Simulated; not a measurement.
# P2Cu2Th, PBE: a self-consistent calculation at fixed positions

Program: an electronic-structure code (development build), plane waves with its own PAW datasets. The cell is strained, with displaced atoms. It was generated, and needn't be a real material.

## Input

Lengths are in Å, energies in eV and positions fractional. Keys for the starting density, mixing and convergence are left out.

```yaml
crystal:
  lattice:
    - [1.95036, 3.431846, -0.034654]
    - [-2.074261, 3.50338, -0.029514]
    - [-0.008255, -0.059498, 6.492919]
  atoms:
    - { symbol: P, position: [0.332956, 0.334967, 0.268047] }
    - { symbol: P, position: [0.667771, 0.656883, 0.716694] }
    - { symbol: Cu, position: [0.344203, 0.319806, 0.640384] }
    - { symbol: Cu, position: [0.652853, 0.679872, 0.37696] }
    - { symbol: Th, position: [0.978812, 0.007197, 0.005645] }
kpoints:
  mp_grid: { grid: [5, 5, 3], shift: [0.0, 0.0, 0.5] }
magnetization:
  spin_polarized: false
scf:
  occupations: { method: fermi_dirac }
  lower_state_search: "off"
hamiltonian:
  pseudopotentials: { kind: paw }
  xc: pbe
basis:
  ecutwfc: 420
```

## Result

- Free energy: -27999.1346 eV per cell, -5599.8269 eV per atom (its zero depends on the PAW datasets)
- Energy extrapolated to zero smearing: -27999.1265 eV per cell
- Valence electrons: 60
- k-points at the start of the run: 38
- Spin: not polarised

Electrons near each atom are the smooth valence density's integral over a sphere (radii in Å: P 1.39, Cu 1.40, Th 1.40). The spheres may overlap, only waves up to 11 Å⁻¹ are summed, and the values aren't ionic charges.

| Atom | Electrons |
|---|---|
| P 1 | 4.78 |
| P 2 | 4.86 |
| Cu 3 | 18.73 |
| Cu 4 | 18.77 |
| Th 5 | 8.57 |

Long-wave Fourier components of the smooth valence density, as its integral over the cell times exp(-iG·r), in electrons:

| h k l | d, Å | Re | Im |
|---|---|---|---|
| 0 0 1 | 6.492 | -16.2 | 0.94 |
| 0 1 0 | 3.534 | -10.7 | -0.33 |
| 1 1 0 | 3.466 | -12.9 | 0.24 |
| 1 0 0 | 3.426 | -14.9 | 0.51 |
| 0 0 2 | 3.246 | -2.15 | -0.45 |
| 0 1 -1 | 3.113 | -3.52 | -0.76 |
| 0 1 1 | 3.095 | 29.2 | -2.09 |
| 1 1 -1 | 3.081 | 29.6 | 2.47 |
| 1 0 -1 | 3.045 | 0.73 | 0.05 |
| 1 1 1 | 3.034 | -1.26 | 0.85 |
| 1 0 1 | 3.016 | 29.7 | -1.08 |
| 0 1 -2 | 2.399 | 26.8 | 2.71 |
| 1 1 -2 | 2.391 | -17.5 | -2.28 |
| 0 1 2 | 2.383 | -18.7 | 2.34 |

This state isn't known to be the ground state.
